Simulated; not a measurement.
# IOs3, HSE06 with spin-orbit coupling: a self-consistent calculation at fixed positions

Program: an electronic-structure code (development build), plane waves with its own PAW datasets. The cell is a known structure type with other elements put in, then strained and with its atoms displaced. It was generated, and needn't be a real material.

## Input

Lengths are in Å, energies in eV and positions fractional. Keys for the starting density, mixing and convergence are left out.

```yaml
crystal:
  lattice:
    - [0.106796, 0.016103, 5.405891]
    - [3.247516, 0.084588, 0.061114]
    - [1.707953, 5.231676, -2.657399]
  atoms:
    - { symbol: I, position: [0.958132, 0.050556, 0.987412] }
    - { symbol: Os, position: [0.559577, 0.433972, 0.053474] }
    - { symbol: Os, position: [0.060478, 0.256373, 0.477074] }
    - { symbol: Os, position: [0.54184, 0.727262, 0.537479] }
kpoints:
  mp_grid: { grid: [2, 4, 2], shift: [0, 0, 0] }
magnetization:
  noncollinear: true
  spin_orbit: true
scf:
  occupations: { method: gaussian, width: 0.0371 }
hamiltonian:
  pseudopotentials: { kind: paw_fr }
  xc: hse06
basis:
  ecutwfc: 420
```

## Result

The hybrid ran on the mesh above. Its free energy and density were then corrected to a 4×6×4 mesh, by adding the change that a PBE run showed between the two meshes.

- Free energy: -41688.7963 eV per cell, -10422.1991 eV per atom (its zero depends on the PAW datasets)
- Valence electrons: 65
- k-points at the start of the run: 12
- Spin: spinor wavefunctions, with every site's spin moment under 0.01 μB

Electrons near each atom are the smooth valence density's integral over a sphere (radii in Å: I 1.40, Os 1.40). The spheres may overlap, only waves up to 11 Å⁻¹ are summed, and the values aren't ionic charges.

| Atom | Electrons |
|---|---|
| I 1 | 14.99 |
| Os 2 | 14.38 |
| Os 3 | 14.29 |
| Os 4 | 14.29 |

Long-wave Fourier components of the smooth valence density, as its integral over the cell times exp(-iG·r), in electrons:

| h k l | d, Å | Re | Im |
|---|---|---|---|
| 0 0 1 | 5.192 | 0.52 | -2.06 |
| 1 0 0 | 4.801 | 0.75 | 6.70 |
| 1 0 -1 | 4.784 | 2.28 | 8.92 |
| 0 1 1 | 3.142 | -1.21 | -3.24 |
| 0 1 0 | 3.050 | -0.45 | -6.95 |
| 1 0 1 | 2.920 | 1.79 | 6.92 |
| 1 0 -2 | 2.909 | -0.32 | -8.77 |
| 1 1 0 | 2.828 | 13.4 | -16.3 |
| 1 -1 -1 | 2.734 | 10.2 | -14.3 |
| 2 0 -1 | 2.701 | 2.92 | 9.09 |
| 0 0 2 | 2.596 | 28.6 | -4.65 |
| 1 1 1 | 2.535 | 20.1 | 12.0 |
| 1 -1 -2 | 2.462 | 18.3 | 15.2 |
| 1 1 -1 | 2.435 | 17.4 | 14.2 |

A later search on this cell and these settings reached a lower state, so the state above isn't the ground state.
